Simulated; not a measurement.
# Sn2ZnNa6, PBE: a self-consistent calculation at fixed positions

Program: an electronic-structure code (development build), plane waves with its own PAW datasets. The cell is strained, with displaced atoms. It was generated, and needn't be a real material.

## Input

Lengths are in Å, energies in eV and positions fractional. Keys for the starting density, mixing and convergence are left out.

```yaml
crystal:
  lattice:
    - [0.047313, 5.529163, 0.048691]
    - [5.050304, -2.721026, 0.039616]
    - [1.199924, -0.070749, -9.459173]
  atoms:
    - { symbol: Sn, position: [0.182233, 0.349002, 0.7397] }
    - { symbol: Sn, position: [0.88921, 0.774526, 0.251742] }
    - { symbol: Zn, position: [0.012716, 0.976129, 0.014611] }
    - { symbol: Na, position: [0.48345, 0.933344, 0.745909] }
    - { symbol: Na, position: [0.522245, 0.060901, 0.267322] }
    - { symbol: Na, position: [0.245402, 0.545968, 0.077054] }
    - { symbol: Na, position: [0.690054, 0.409196, 0.939241] }
    - { symbol: Na, position: [0.12877, 0.361626, 0.437062] }
    - { symbol: Na, position: [0.824856, 0.651508, 0.606072] }
kpoints:
  mp_grid: { grid: [4, 4, 2], shift: [0.0, 0.5, 0.0] }
magnetization:
  spin_polarized: false
scf:
  occupations: { method: fermi_dirac }
  lower_state_search: "off"
hamiltonian:
  pseudopotentials: { kind: paw }
  xc: pbe
basis:
  ecutwfc: 420
```

## Result

- Free energy: -24286.8412 eV per cell, -2698.5379 eV per atom (its zero depends on the PAW datasets)
- Energy extrapolated to zero smearing: -24286.8151 eV per cell
- Valence electrons: 94
- k-points at the start of the run: 16
- Spin: not polarised

Electrons near each atom are the smooth valence density's integral over a sphere (radii in Å: Sn 1.40, Zn 1.40, Na 1.40). The spheres may overlap, only waves up to 11 Å⁻¹ are summed, and the values aren't ionic charges.

| Atom | Electrons |
|---|---|
| Sn 1 | 12.21 |
| Sn 2 | 12.30 |
| Zn 3 | 11.17 |
| Na 4 | 8.27 |
| Na 5 | 8.26 |
| Na 6 | 8.27 |
| Na 7 | 8.27 |
| Na 8 | 8.26 |
| Na 9 | 8.22 |

Long-wave Fourier components of the smooth valence density, as its integral over the cell times exp(-iG·r), in electrons:

| h k l | d, Å | Re | Im |
|---|---|---|---|
| 0 0 1 | 9.473 | 10.2 | 0.21 |
| 0 1 0 | 5.041 | -3.89 | 2.22 |
| 1 0 0 | 4.887 | 14.5 | -2.85 |
| 1 -1 0 | 4.809 | 9.67 | 1.10 |
| 0 0 2 | 4.736 | -10.3 | -4.84 |
| 0 1 1 | 4.676 | 15.5 | -8.10 |
| 1 0 1 | 4.415 | 6.60 | -6.57 |
| 1 -1 -1 | 4.413 | 10.8 | -3.74 |
| 1 0 -1 | 4.274 | -5.13 | 4.99 |
| 0 1 -1 | 4.254 | -4.95 | 9.32 |
| 1 -1 1 | 4.173 | -3.97 | -5.76 |
| 0 1 2 | 3.666 | 1.22 | -2.40 |
| 1 -1 -2 | 3.497 | 9.18 | 2.83 |
| 1 0 2 | 3.471 | 12.1 | -4.67 |

This state isn't known to be the ground state.
